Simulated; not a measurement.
# In5YbRh, PBE: a self-consistent calculation at fixed positions

Program: an electronic-structure code (development build), plane waves with its own PAW datasets. The cell is strained, with displaced atoms. It was generated, and needn't be a real material.

## Input

Lengths are in Å, energies in eV and positions fractional. Keys for the starting density, mixing and convergence are left out.

```yaml
crystal:
  lattice:
    - [4.489995, 0.014184, -0.053637]
    - [0.014184, 4.375657, 0.008077]
    - [-0.086866, 0.013081, 7.320594]
  atoms:
    - { symbol: In, position: [0.51579, 0.583247, 0.962546] }
    - { symbol: Yb, position: [0.005561, 0.977356, 0.999418] }
    - { symbol: Rh, position: [0.933207, 0.984239, 0.483996] }
    - { symbol: In, position: [0.488461, 0.945781, 0.334784] }
    - { symbol: In, position: [0.995019, 0.455985, 0.363114] }
    - { symbol: In, position: [0.452099, 0.968539, 0.726981] }
    - { symbol: In, position: [0.974321, 0.488107, 0.694608] }
kpoints:
  mp_grid: { grid: [4, 4, 3], shift: [0.5, 0.5, 0.5] }
magnetization:
  spin_polarized: false
scf:
  occupations: { method: fermi_dirac }
  lower_state_search: "off"
hamiltonian:
  pseudopotentials: { kind: paw }
  xc: pbe
basis:
  ecutwfc: 420
```

## Result

- Free energy: -48184.6308 eV per cell, -6883.5187 eV per atom (its zero depends on the PAW datasets)
- Energy extrapolated to zero smearing: -48184.5600 eV per cell
- Valence electrons: 106
- k-points at the start of the run: 24
- Spin: not polarised

Electrons near each atom are the smooth valence density's integral over a sphere (radii in Å: In 1.40, Yb 1.40, Rh 1.40). The spheres may overlap, only waves up to 11 Å⁻¹ are summed, and the values aren't ionic charges.

| Atom | Electrons |
|---|---|
| In 1 | 11.78 |
| Yb 2 | 22.20 |
| Rh 3 | 16.95 |
| In 4 | 11.82 |
| In 5 | 12.01 |
| In 6 | 11.79 |
| In 7 | 11.81 |

Long-wave Fourier components of the smooth valence density, as its integral over the cell times exp(-iG·r), in electrons:

| h k l | d, Å | Re | Im |
|---|---|---|---|
| 0 0 1 | 7.319 | -1.21 | 4.83 |
| 1 0 0 | 4.489 | 22.8 | 4.17 |
| 0 1 0 | 4.376 | 24.2 | 10.8 |
| 1 0 -1 | 3.868 | -6.30 | -2.55 |
| 1 0 1 | 3.787 | -3.66 | -7.36 |
| 0 1 1 | 3.762 | -0.06 | 2.36 |
| 0 1 -1 | 3.749 | 2.58 | 9.28 |
| 0 0 2 | 3.659 | 17.5 | 14.9 |
| 1 1 0 | 3.143 | 3.58 | -8.36 |
| 1 -1 0 | 3.123 | 3.48 | 6.25 |
| 1 1 -1 | 2.903 | 21.6 | -2.10 |
| 1 -1 -1 | 2.893 | 20.1 | -3.04 |
| 1 1 1 | 2.874 | 26.2 | -5.02 |
| 1 0 -2 | 2.870 | 23.2 | 8.64 |

This state isn't known to be the ground state.
